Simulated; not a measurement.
# Sc6RhTe2, PBE: a self-consistent calculation at fixed positions

Program: an electronic-structure code (development build), plane waves with its own PAW datasets. The cell is strained, with displaced atoms. It was generated, and needn't be a real material.

## Input

Lengths are in Å, energies in eV and positions fractional. Keys for the starting density, mixing and convergence are left out.

```yaml
crystal:
  lattice:
    - [3.887195, 6.65883, -0.000512]
    - [-3.979475, 6.712107, 0.119866]
    - [-0.05986, 0.034266, 3.856668]
  atoms:
    - { symbol: Sc, position: [0.233574, 0.754593, 0.022868] }
    - { symbol: Sc, position: [0.771171, 0.979974, 0.981267] }
    - { symbol: Sc, position: [0.991935, 0.248261, 0.021239] }
    - { symbol: Sc, position: [0.626967, 0.377686, 0.503032] }
    - { symbol: Sc, position: [0.402805, 0.976782, 0.524785] }
    - { symbol: Sc, position: [0.976856, 0.632139, 0.494845] }
    - { symbol: Rh, position: [0.988328, 0.982144, 0.494799] }
    - { symbol: Te, position: [0.35276, 0.325611, 0.015182] }
    - { symbol: Te, position: [0.663146, 0.649023, 0.000127] }
kpoints:
  mp_grid: { grid: [3, 3, 5], shift: [0.0, 0.5, 0.0] }
magnetization:
  spin_polarized: false
scf:
  occupations: { method: fermi_dirac }
  lower_state_search: "off"
hamiltonian:
  pseudopotentials: { kind: paw }
  xc: pbe
basis:
  ecutwfc: 420
```

## Result

- Free energy: -33184.4955 eV per cell, -3687.1662 eV per atom (its zero depends on the PAW datasets)
- Energy extrapolated to zero smearing: -33184.3362 eV per cell
- Valence electrons: 115
- k-points at the start of the run: 23
- Spin: not polarised

Electrons near each atom are the smooth valence density's integral over a sphere (radii in Å: Sc 1.40, Rh 1.40, Te 1.40). The spheres may overlap, only waves up to 11 Å⁻¹ are summed, and the values aren't ionic charges.

| Atom | Electrons |
|---|---|
| Sc 1 | 9.62 |
| Sc 2 | 9.74 |
| Sc 3 | 9.53 |
| Sc 4 | 9.53 |
| Sc 5 | 9.44 |
| Sc 6 | 9.52 |
| Rh 7 | 16.42 |
| Te 8 | 14.21 |
| Te 9 | 14.29 |

Long-wave Fourier components of the smooth valence density, as its integral over the cell times exp(-iG·r), in electrons:

| h k l | d, Å | Re | Im |
|---|---|---|---|
| 0 1 0 | 6.817 | 6.65 | 3.58 |
| 1 0 0 | 6.739 | 6.45 | 5.17 |
| 1 1 0 | 6.684 | 9.18 | 2.47 |
| 1 -1 0 | 3.932 | 18.4 | -6.88 |
| 1 2 0 | 3.899 | 15.8 | 2.16 |
| 2 1 0 | 3.855 | 19.1 | 5.80 |
| 0 0 1 | 3.855 | 9.60 | -1.63 |
| 0 2 0 | 3.409 | 1.33 | 5.29 |
| 0 1 1 | 3.408 | -13.3 | -0.64 |
| 1 0 -1 | 3.372 | -9.26 | -0.07 |
| 2 0 0 | 3.369 | 6.11 | 5.25 |
| 1 1 1 | 3.365 | -9.00 | -2.84 |
| 2 2 0 | 3.342 | -1.23 | 3.41 |
| 1 0 1 | 3.321 | -13.0 | -3.81 |

This state isn't known to be the ground state.
